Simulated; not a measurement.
# Ba2Ag2Bi2, r2SCAN: a self-consistent calculation at fixed positions

Program: an electronic-structure code (development build), plane waves with its own PAW datasets. The cell is a crystal's, with a point defect. It was generated, and needn't be a real material.

## Input

Lengths are in Å, energies in eV and positions fractional. Keys for the starting density, mixing and convergence are left out.

```yaml
crystal:
  lattice:
    - [4.909667, 0.005621, -0.044414]
    - [-2.449965, 4.267007, 0.011999]
    - [-0.082003, -0.021762, 9.516716]
  atoms:
    - { symbol: Ba, position: [0.065532, 0.053651, 0.028692] }
    - { symbol: Ba, position: [0.046194, 0.99506, 0.505018] }
    - { symbol: Ag, position: [0.383522, 0.72725, 0.26282] }
    - { symbol: Bi, position: [0.630943, 0.242734, 0.737734] }
    - { symbol: Ag, position: [0.333871, 0.629434, 0.743544] }
    - { symbol: Bi, position: [0.750639, 0.428334, 0.285172] }
kpoints:
  mp_grid: { grid: [4, 4, 2], shift: [0.0, 0.0, 0.5] }
magnetization:
  spin_polarized: false
scf:
  occupations: { method: fermi_dirac }
  lower_state_search: "off"
hamiltonian:
  pseudopotentials: { kind: paw }
  xc: r2scan
basis:
  ecutwfc: 500
```

## Result

- Free energy: -51962.6256 eV per cell, -8660.4376 eV per atom (its zero depends on the PAW datasets)
- Energy extrapolated to zero smearing: -51962.6095 eV per cell
- Valence electrons: 88
- k-points at the start of the run: 16
- Spin: not polarised

Electrons near each atom are the smooth valence density's integral over a sphere (radii in Å: Ba 1.40, Ag 1.40, Bi 1.40). The spheres may overlap, only waves up to 11 Å⁻¹ are summed, and the values aren't ionic charges.

| Atom | Electrons |
|---|---|
| Ba 1 | 7.32 |
| Ba 2 | 7.39 |
| Ag 3 | 18.12 |
| Bi 4 | 13.02 |
| Ag 5 | 18.11 |
| Bi 6 | 13.05 |

Long-wave Fourier components of the smooth valence density, as the integral over the cell of the density times exp(-iG·r), in electrons:

| h k l | d, Å | Re | Im |
|---|---|---|---|
| 0 0 1 | 9.515 | -6.52 | -0.92 |
| 0 0 2 | 4.758 | -41.5 | 1.84 |
| 0 1 0 | 4.270 | -11.2 | 9.16 |
| 1 0 0 | 4.260 | -16.1 | -8.58 |
| 1 -1 0 | 4.252 | -15.1 | 8.62 |
| 1 0 -1 | 3.914 | -3.74 | 2.06 |
| 0 1 -1 | 3.902 | -7.21 | -2.30 |
| 1 -1 -1 | 3.901 | 6.83 | 2.24 |
| 0 1 1 | 3.889 | 11.5 | -1.07 |
| 1 -1 1 | 3.863 | -1.80 | 2.04 |
| 1 0 1 | 3.863 | 6.48 | -5.97 |
| 1 0 -2 | 3.202 | 31.7 | 5.49 |
| 1 -1 -2 | 3.191 | 26.3 | -9.71 |
| 0 1 -2 | 3.185 | 26.0 | -7.58 |

This state isn't known to be the ground state.
